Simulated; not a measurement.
# FeAl, a composed functional: a self-consistent calculation at fixed positions

Program: an electronic-structure code (development build), plane waves with its own PAW datasets. The cell is a slab in vacuum. It was generated, and needn't be a real material.

## Input

Lengths are in Å, energies in eV and positions fractional. Keys for the starting density, mixing and convergence are left out.

```yaml
crystal:
  lattice:
    - [2.947233, 0.0, 0.0]
    - [-0.002996, 2.920704, 0.0]
    - [0.0, 0.0, 18.55090052]
  atoms:
    - { symbol: Fe, position: [0.469165, 0.599385, 0.54180122] }
    - { symbol: Al, position: [0.075417, 0.885867, 0.45819878] }
kpoints:
  mp_grid: { grid: [6, 6, 1], shift: [0.0, 0.5, 0.0] }
magnetization:
  spin_polarized: false
scf:
  occupations: { method: fermi_dirac }
  lower_state_search: "off"
hamiltonian:
  pseudopotentials: { kind: paw }
  xc: { exchange: r2scan, correlation: pbe }
efield:
  axis: 3
  dipole_correction: true
basis:
  ecutwfc: 500
```

## Result

- Free energy: -5021.4129 eV per cell, -2510.7064 eV per atom (its zero depends on the PAW datasets)
- Energy extrapolated to zero smearing: -5021.3396 eV per cell
- Valence electrons: 19
- k-points at the start of the run: 18
- Spin: not polarised

Electrons near each atom are the smooth valence density's integral over a sphere (radii in Å: Fe 1.40, Al 1.40). The spheres may overlap, only waves up to 11 Å⁻¹ are summed, and the values aren't ionic charges.

| Atom | Electrons |
|---|---|
| Fe 1 | 15.45 |
| Al 2 | 2.24 |

Long-wave Fourier components of the smooth valence density, as its integral over the cell times exp(-iG·r), in electrons:

| h k l | d, Å | Re | Im |
|---|---|---|---|
| 0 0 1 | 18.551 | -18.1 | 3.37 |
| 0 0 2 | 9.275 | 15.5 | -6.45 |
| 0 0 3 | 6.184 | -11.9 | 8.94 |
| 0 0 4 | 4.638 | 7.78 | -10.6 |
| 0 0 5 | 3.710 | -3.79 | 11.3 |
| 0 0 6 | 3.092 | 0.25 | -11.1 |
| 1 0 0 | 2.947 | -10.8 | -2.41 |
| 0 1 0 | 2.921 | -8.83 | 6.91 |
| 1 0 1 | 2.911 | 10.9 | -0.52 |
| 1 0 -1 | 2.911 | 9.81 | 5.13 |
| 0 1 1 | 2.885 | 6.87 | -8.94 |
| 0 1 -1 | 2.885 | 10.1 | -4.32 |
| 1 0 2 | 2.809 | -10.1 | 3.32 |
| 1 0 -2 | 2.809 | -8.12 | -7.37 |

This state isn't known to be the ground state.
